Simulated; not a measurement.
# TbRh12, r2SCAN: a self-consistent calculation at fixed positions

Program: an electronic-structure code (development build), plane waves with its own PAW datasets. The cell is a known structure type with other elements put in, at an estimated volume. It was generated, and needn't be a real material.

## Input

Lengths are in Å, energies in eV and positions fractional. Keys for the starting density, mixing and convergence are left out.

```yaml
crystal:
  lattice:
    - [0.0, 0.0, 4.752005]
    - [4.284953, -4.284953, 2.376003]
    - [4.284953, 4.284953, -2.376003]
  atoms:
    - { symbol: Tb, position: [0.0, 0.0, 0.0] }
    - { symbol: Rh, position: [0.0, 0.36, 0.36] }
    - { symbol: Rh, position: [0.36, 0.64, 0.36] }
    - { symbol: Rh, position: [0.0, 0.64, 0.64] }
    - { symbol: Rh, position: [0.64, 0.36, 0.64] }
    - { symbol: Rh, position: [0.5, 0.78, 0.78] }
    - { symbol: Rh, position: [0.28, 0.22, 0.78] }
    - { symbol: Rh, position: [0.5, 0.22, 0.22] }
    - { symbol: Rh, position: [0.72, 0.78, 0.22] }
    - { symbol: Rh, position: [0.5, 0.0, 0.5] }
    - { symbol: Rh, position: [0.5, 0.5, 0.0] }
    - { symbol: Rh, position: [0.0, 0.0, 0.5] }
    - { symbol: Rh, position: [0.0, 0.5, 0.0] }
kpoints:
  mp_grid: { grid: [4, 3, 3], shift: [0.5, 0.5, 0.5] }
magnetization:
  spin_polarized: false
scf:
  occupations: { method: fermi_dirac, width: 0.0448 }
  lower_state_search: standard
hamiltonian:
  pseudopotentials: { kind: paw }
  xc: r2scan
basis:
  ecutwfc: 500
```

## Result

- Free energy: -86932.2147 eV per cell, -6687.0934 eV per atom (its zero depends on the PAW datasets)
- Energy extrapolated to zero smearing: -86932.1564 eV per cell
- Valence electrons: 223
- k-points at the start of the run: 12
- Spin: not polarised

Electrons near each atom are the smooth valence density's integral over a sphere (radii in Å: Tb 1.40, Rh 1.40). The spheres may overlap, only waves up to 11 Å⁻¹ are summed, and the values aren't ionic charges.

| Atom | Electrons |
|---|---|
| Tb 1 | 16.89 |
| Rh 2 | 16.64 |
| Rh 3 | 16.64 |
| Rh 4 | 16.64 |
| Rh 5 | 16.64 |
| Rh 6 | 16.82 |
| Rh 7 | 16.82 |
| Rh 8 | 16.82 |
| Rh 9 | 16.82 |
| Rh 10 | 17.09 |
| Rh 11 | 17.09 |
| Rh 12 | 17.09 |
| Rh 13 | 17.09 |

Long-wave Fourier components of the smooth valence density, as its integral over the cell times exp(-iG·r), in electrons:

| h k l | d, Å | Re | Im |
|---|---|---|---|
| 0 1 0 | 6.060 | -10.6 | 0.00 |
| 0 0 1 | 6.060 | -10.6 | 0.00 |
| 0 1 1 | 4.285 | -15.4 | 0.00 |
| 0 1 -1 | 4.285 | -15.4 | 0.00 |
| 1 1 0 | 4.156 | -7.53 | 0.00 |
| 1 0 0 | 4.156 | -7.52 | 0.00 |
| 1 0 -1 | 4.156 | -7.53 | 0.00 |
| 1 1 -1 | 4.156 | -7.52 | 0.00 |
| 0 2 0 | 3.030 | 6.48 | 0.00 |
| 0 0 2 | 3.030 | 6.48 | 0.00 |
| 1 1 1 | 2.983 | 9.68 | 0.00 |
| 1 -1 -1 | 2.983 | 9.68 | 0.00 |
| 1 0 1 | 2.983 | 9.67 | 0.00 |
| 1 2 0 | 2.983 | 9.67 | 0.00 |

This state isn't known to be the ground state.
